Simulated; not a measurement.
# Na2H2, r2SCAN: a self-consistent calculation at fixed positions

Program: an electronic-structure code (development build), plane waves with its own PAW datasets. The cell is strained, with displaced atoms. It was generated, and needn't be a real material.

## Input

Lengths are in Å, energies in eV and positions fractional. Keys for the starting density, mixing and convergence are left out.

```yaml
crystal:
  lattice:
    - [-2.45518, 4.877271, 2.381042]
    - [2.429307, -0.06344, 2.482047]
    - [2.422049, 2.450162, -0.056182]
  atoms:
    - { symbol: Na, position: [0.002151, 0.994567, 0.010217] }
    - { symbol: Na, position: [0.481837, 0.51189, 0.999488] }
    - { symbol: H, position: [0.264175, 0.758567, 0.482386] }
    - { symbol: H, position: [0.757394, 0.254407, 0.473617] }
kpoints:
  mp_grid: { grid: [3, 6, 6], shift: [0.0, 0.0, 0.5] }
magnetization:
  spin_polarized: false
scf:
  occupations: { method: fermi_dirac }
  lower_state_search: "off"
hamiltonian:
  pseudopotentials: { kind: paw }
  xc: r2scan
basis:
  ecutwfc: 500
```

## Result

- Free energy: -3010.2099 eV per cell, -752.5525 eV per atom (its zero depends on the PAW datasets)
- Energy extrapolated to zero smearing: -3010.2099 eV per cell
- Valence electrons: 20
- k-points at the start of the run: 54
- Spin: not polarised

Electrons near each atom are the smooth valence density's integral over a sphere (radii in Å: Na 1.40, H 0.66). The spheres may overlap, only waves up to 11 Å⁻¹ are summed, and the values aren't ionic charges.

| Atom | Electrons |
|---|---|
| Na 1 | 8.24 |
| Na 2 | 8.25 |
| H 3 | 0.63 |
| H 4 | 0.62 |

Long-wave Fourier components of the smooth valence density, as its integral over the cell times exp(-iG·r), in electrons:

| h k l | d, Å | Re | Im |
|---|---|---|---|
| 1 0 0 | 5.617 | 0.01 | -0.99 |
| 0 1 0 | 3.022 | 0.04 | 0.73 |
| 1 0 1 | 2.994 | 0.11 | -1.28 |
| 0 1 1 | 2.922 | -0.05 | 0.26 |
| 1 -1 0 | 2.885 | 11.4 | 0.96 |
| 0 0 1 | 2.873 | 11.5 | -0.62 |
| 2 0 0 | 2.808 | 11.3 | 1.51 |
| 1 1 1 | 2.788 | 11.4 | -0.05 |
| 1 1 0 | 2.483 | 13.6 | 0.22 |
| 2 0 1 | 2.458 | 13.3 | 0.84 |
| 1 -1 -1 | 2.432 | 13.3 | 1.00 |
| 1 0 -1 | 2.270 | 0.02 | -0.34 |
| 2 -1 0 | 2.269 | 0.28 | -2.09 |
| 2 1 1 | 2.217 | 0.15 | -1.22 |

This state isn't known to be the ground state.
